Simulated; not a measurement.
# Cu2Co4O8, PBE +U: a self-consistent calculation at fixed positions

Program: an electronic-structure code (development build), plane waves with its own PAW datasets. The cell is a known structure type with other elements put in, at an estimated volume. It was generated, and needn't be a real material.

## Input

Lengths are in Å, energies in eV and positions fractional. Keys for the starting density, mixing and convergence are left out.

```yaml
crystal:
  lattice:
    - [0.0, 4.08183255, 4.08183255]
    - [4.08183255, 0.0, 4.08183255]
    - [4.08183255, 4.08183255, 0.0]
  atoms:
    - { symbol: Cu, position: [0.125, 0.125, 0.125], spin: 1.0 }
    - { symbol: Cu, position: [0.875, 0.875, 0.875], spin: -1.0 }
    - { symbol: Co, position: [0.5, 0.5, 0.5], spin: 3.0 }
    - { symbol: Co, position: [0.0, 0.5, 0.5], spin: -3.0 }
    - { symbol: Co, position: [0.5, 0.5, 0.0], spin: 3.0 }
    - { symbol: Co, position: [0.5, 0.0, 0.5], spin: -3.0 }
    - { symbol: O, position: [0.2607, 0.2607, 0.2607] }
    - { symbol: O, position: [0.2821, 0.7393, 0.7393] }
    - { symbol: O, position: [0.2607, 0.2607, 0.7179] }
    - { symbol: O, position: [0.7393, 0.2821, 0.7393] }
    - { symbol: O, position: [0.7179, 0.2607, 0.2607] }
    - { symbol: O, position: [0.7393, 0.7393, 0.7393] }
    - { symbol: O, position: [0.2607, 0.7179, 0.2607] }
    - { symbol: O, position: [0.7393, 0.7393, 0.2821] }
kpoints:
  mp_grid: { grid: [4, 4, 4], shift: [0.0, 0.0, 0.0] }
magnetization:
  spin_polarized: true
scf:
  occupations: { method: fermi_dirac }
hamiltonian:
  pseudopotentials: { kind: paw }
  xc: pbe
  hubbard:
    projectors: atomic
    sites:
      - { species: Co, l: d, u_eff: 3.16 }
      - { species: Cu, l: d, u_eff: 4.66 }
      - { species: O, l: p, u_eff: 2.05 }
basis:
  ecutwfc: 420
```

## Result

- Free energy: -38273.4169 eV per cell, -2733.8155 eV per atom (its zero depends on the PAW datasets)
- Energy extrapolated to zero smearing: -38273.2893 eV per cell
- Valence electrons: 154
- k-points at the start of the run: 36 (the crystal's symmetry wasn't imposed)
- Spin: collinear
- Total spin moment of the cell: about -1.8 μB

Electrons near each atom are the smooth valence density's integral over a sphere (radii in Å: Cu 1.40, Co 1.39, O 0.95). The spheres may overlap, only waves up to 11 Å⁻¹ are summed, and the values aren't ionic charges. The spin moments are the program's own, from other spheres that don't overlap.

| Atom | Electrons | Spin moment, μB |
|---|---|---|
| Cu 1 | 19.23 | -0.36 |
| Cu 2 | 19.23 | -0.36 |
| Co 3 | 17.49 | -0.05 |
| Co 4 | 17.49 | -0.05 |
| Co 5 | 17.49 | -0.05 |
| Co 6 | 17.49 | -0.05 |
| O 7 | 5.68 | -0.10 |
| O 8 | 5.68 | -0.10 |
| O 9 | 5.68 | -0.10 |
| O 10 | 5.68 | -0.10 |
| O 11 | 5.68 | -0.10 |
| O 12 | 5.68 | -0.10 |
| O 13 | 5.68 | -0.10 |
| O 14 | 5.68 | -0.10 |

Long-wave Fourier components of the smooth valence density, as its integral over the cell times exp(-iG·r), in electrons:

| h k l | d, Å | Re | Im |
|---|---|---|---|
| 0 0 1 | 4.713 | -9.95 | 0.00 |
| 0 1 0 | 4.713 | -9.95 | 0.00 |
| 1 0 0 | 4.713 | -9.95 | 0.00 |
| 1 1 1 | 4.713 | 9.95 | 0.00 |
| 0 1 -1 | 2.886 | 29.1 | 0.00 |
| 1 0 -1 | 2.886 | 29.1 | 0.00 |
| 1 1 2 | 2.886 | -29.1 | 0.00 |
| 1 2 1 | 2.886 | -29.1 | 0.00 |
| 1 -1 0 | 2.886 | 29.1 | 0.00 |
| 2 1 1 | 2.886 | -29.1 | 0.00 |
| 0 1 2 | 2.461 | -39.8 | 0.00 |
| 0 2 1 | 2.461 | -39.8 | 0.00 |
| 1 0 2 | 2.461 | -39.8 | 0.00 |
| 1 1 -1 | 2.461 | 39.8 | 0.00 |

This state isn't known to be the ground state.
